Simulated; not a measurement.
# Lu2Ni4, PBE: a self-consistent calculation at fixed positions

Program: an electronic-structure code (development build), plane waves with its own PAW datasets. The cell is strained, with displaced atoms. It was generated, and needn't be a real material.

## Input

Lengths are in Å, energies in eV and positions fractional. Keys for the starting density, mixing and convergence are left out.

```yaml
crystal:
  lattice:
    - [-0.001101, 3.569194, 3.54709]
    - [3.624134, -0.007172, 3.55316]
    - [3.641262, 3.592393, -0.0243]
  atoms:
    - { symbol: Lu, position: [0.006721, 0.023112, 0.990592] }
    - { symbol: Lu, position: [0.227255, 0.258841, 0.265436] }
    - { symbol: Ni, position: [0.641317, 0.626779, 0.610778] }
    - { symbol: Ni, position: [0.138435, 0.630296, 0.61458] }
    - { symbol: Ni, position: [0.659152, 0.610562, 0.082307] }
    - { symbol: Ni, position: [0.636453, 0.1318, 0.636024] }
kpoints:
  mp_grid: { grid: [4, 4, 4], shift: [0.5, 0.5, 0.0] }
magnetization:
  spin_polarized: false
scf:
  occupations: { method: fermi_dirac }
  lower_state_search: "off"
hamiltonian:
  pseudopotentials: { kind: paw }
  xc: pbe
basis:
  ecutwfc: 420
```

## Result

- Free energy: -52826.4050 eV per cell, -8804.4008 eV per atom (its zero depends on the PAW datasets)
- Energy extrapolated to zero smearing: -52826.3237 eV per cell
- Valence electrons: 122
- k-points at the start of the run: 32
- Spin: not polarised

Electrons near each atom are the smooth valence density's integral over a sphere (radii in Å: Lu 1.40, Ni 1.38). The spheres may overlap, only waves up to 11 Å⁻¹ are summed, and the values aren't ionic charges.

| Atom | Electrons |
|---|---|
| Lu 1 | 23.02 |
| Lu 2 | 23.01 |
| Ni 3 | 17.75 |
| Ni 4 | 17.76 |
| Ni 5 | 17.73 |
| Ni 6 | 17.74 |

Long-wave Fourier components of the smooth valence density, as its integral over the cell times exp(-iG·r), in electrons:

| h k l | d, Å | Re | Im |
|---|---|---|---|
| 0 0 1 | 4.174 | -2.09 | 5.31 |
| 0 1 0 | 4.147 | -4.04 | -2.14 |
| 1 0 0 | 4.138 | 4.69 | 4.16 |
| 1 1 1 | 4.136 | -2.17 | -3.31 |
| 0 1 1 | 3.633 | -1.76 | 0.27 |
| 1 0 1 | 3.584 | -2.76 | -0.42 |
| 1 1 0 | 3.562 | -0.32 | -5.15 |
| 1 1 2 | 2.557 | 31.5 | -11.5 |
| 1 0 -1 | 2.550 | 31.7 | 7.34 |
| 1 -1 0 | 2.546 | 29.8 | 0.75 |
| 0 1 -1 | 2.537 | 30.5 | -3.11 |
| 1 2 1 | 2.537 | 30.1 | -0.08 |
| 2 1 1 | 2.516 | 30.0 | -1.31 |
| 0 1 2 | 2.192 | 23.2 | 35.5 |

This state isn't known to be the ground state.
